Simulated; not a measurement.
# Tl6Tb2, PBE: a self-consistent calculation at fixed positions

Program: an electronic-structure code (development build), plane waves with its own PAW datasets. The cell matches entry 1540875 of the Crystallography Open Database, at 1.030 times its volume per atom.

## Input

Lengths are in Å, energies in eV and positions fractional. Keys for the starting density, mixing and convergence are left out.

```yaml
crystal:
  lattice:
    - [4.72799535, 4.72799535, 0.0]
    - [0.0, 4.72799535, 4.72799535]
    - [4.72799535, 0.0, 4.72799535]
  atoms:
    - { symbol: Tl, position: [0.0, 0.5, 0.0] }
    - { symbol: Tl, position: [0.5, 0.0, 0.5] }
    - { symbol: Tl, position: [0.0, 0.0, 0.5] }
    - { symbol: Tl, position: [0.5, 0.5, 0.0] }
    - { symbol: Tl, position: [0.0, 0.5, 0.5] }
    - { symbol: Tl, position: [0.5, 0.0, 0.0] }
    - { symbol: Tb, position: [0.0, 0.0, 0.0] }
    - { symbol: Tb, position: [0.5, 0.5, 0.5] }
kpoints:
  mp_grid: { grid: [4, 4, 4], shift: [0.0, 0.0, 0.0] }
magnetization:
  spin_polarized: true
scf:
  occupations: { method: fermi_dirac, width: 0.0143 }
hamiltonian:
  pseudopotentials: { kind: paw }
  xc: pbe
basis:
  ecutwfc: 420
```

## Result

- Free energy: -88554.1779 eV per cell, -11069.2722 eV per atom (its zero depends on the PAW datasets)
- Energy extrapolated to zero smearing: -88554.1742 eV per cell
- Valence electrons: 116
- k-points at the start of the run: 36 (the crystal's symmetry wasn't imposed)
- Spin: collinear
- Total spin moment of the cell: about 11.4 μB

Electrons near each atom are the smooth valence density's integral over a sphere (radii in Å: Tl 1.40, Tb 1.40). The spheres may overlap, only waves up to 11 Å⁻¹ are summed, and the values aren't ionic charges. The spin moments are the program's own, from other spheres that don't overlap.

| Atom | Electrons | Spin moment, μB |
|---|---|---|
| Tl 1 | 11.34 | -0.03 |
| Tl 2 | 11.34 | -0.03 |
| Tl 3 | 11.34 | -0.03 |
| Tl 4 | 11.34 | -0.03 |
| Tl 5 | 11.34 | -0.02 |
| Tl 6 | 11.34 | -0.02 |
| Tb 7 | 16.73 | 5.76 |
| Tb 8 | 16.73 | 5.76 |

Long-wave Fourier components of the smooth valence density, as its integral over the cell times exp(-iG·r), in electrons:

| h k l | d, Å | Re | Im |
|---|---|---|---|
| 0 1 1 | 4.728 | 10.4 | 0.00 |
| 1 0 1 | 4.728 | 10.4 | 0.00 |
| 1 1 0 | 4.728 | 10.4 | 0.00 |
| 0 1 -1 | 3.343 | 9.35 | 0.00 |
| 1 0 -1 | 3.343 | 9.35 | 0.00 |
| 1 1 2 | 3.343 | 9.35 | 0.00 |
| 1 2 1 | 3.343 | 9.35 | 0.00 |
| 1 -1 0 | 3.343 | 9.35 | 0.00 |
| 2 1 1 | 3.343 | 9.35 | 0.00 |
| 0 0 2 | 2.730 | 58.3 | 0.00 |
| 0 2 0 | 2.730 | 58.3 | 0.00 |
| 2 0 0 | 2.730 | 58.3 | 0.00 |
| 2 2 2 | 2.730 | 58.3 | 0.00 |
| 0 2 2 | 2.364 | 48.9 | 0.00 |

This state isn't known to be the ground state. An open f shell has many self-consistent states, and a run often ends in a higher one.
